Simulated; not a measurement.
# Co3LaGa2, r2SCAN: a self-consistent calculation at fixed positions

Program: an electronic-structure code (development build), plane waves with its own PAW datasets. The cell is a known structure type with other elements put in, at an estimated volume. It was generated, and needn't be a real material.

## Input

Lengths are in Å, energies in eV and positions fractional. Keys for the starting density, mixing and convergence are left out.

```yaml
crystal:
  lattice:
    - [5.441611, 0.0, 0.0]
    - [-2.720805, 4.712577, 0.0]
    - [0.0, 0.0, 3.803694]
  atoms:
    - { symbol: Co, position: [0.5, 0.0, 0.5] }
    - { symbol: Co, position: [0.5, 0.5, 0.5] }
    - { symbol: Co, position: [0.0, 0.5, 0.5] }
    - { symbol: La, position: [0.0, 0.0, 0.0] }
    - { symbol: Ga, position: [0.3333, 0.6667, 0.0] }
    - { symbol: Ga, position: [0.6666, 0.3333, 0.0] }
kpoints:
  mp_grid: { grid: [4, 4, 5], shift: [0.0, 0.0, 0.0] }
magnetization:
  spin_polarized: false
scf:
  occupations: { method: fermi_dirac }
  lower_state_search: "off"
hamiltonian:
  pseudopotentials: { kind: paw }
  xc: r2scan
basis:
  ecutwfc: 500
```

## Result

- Free energy: -29240.7986 eV per cell, -4873.4664 eV per atom (its zero depends on the PAW datasets)
- Energy extrapolated to zero smearing: -29240.6757 eV per cell
- Valence electrons: 88
- k-points at the start of the run: 21
- Spin: not polarised

Electrons near each atom are the smooth valence density's integral over a sphere (radii in Å: Co 1.39, La 1.40, Ga 1.40). The spheres may overlap, only waves up to 11 Å⁻¹ are summed, and the values aren't ionic charges.

| Atom | Electrons |
|---|---|
| Co 1 | 16.77 |
| Co 2 | 16.77 |
| Co 3 | 16.77 |
| La 4 | 8.16 |
| Ga 5 | 12.48 |
| Ga 6 | 12.48 |

Long-wave Fourier components of the smooth valence density, as its integral over the cell times exp(-iG·r), in electrons:

| h k l | d, Å | Re | Im |
|---|---|---|---|
| 0 1 0 | 4.713 | -19.0 | 0.00 |
| 1 0 0 | 4.713 | -19.0 | 0.00 |
| 1 -1 0 | 4.713 | -19.0 | 0.00 |
| 0 0 1 | 3.804 | -16.1 | 0.00 |
| 0 1 1 | 2.960 | 7.39 | 0.00 |
| 0 1 -1 | 2.960 | 7.39 | 0.00 |
| 1 0 1 | 2.960 | 7.38 | 0.00 |
| 1 0 -1 | 2.960 | 7.38 | 0.00 |
| 1 -1 1 | 2.960 | 7.38 | 0.00 |
| 1 -1 -1 | 2.960 | 7.38 | 0.00 |
| 1 1 0 | 2.721 | 8.44 | 0.01 |
| 1 -2 0 | 2.721 | 8.44 | 0.01 |
| 2 -1 0 | 2.721 | 8.44 | 0.01 |
| 0 2 0 | 2.356 | 27.1 | 0.00 |

This state isn't known to be the ground state.
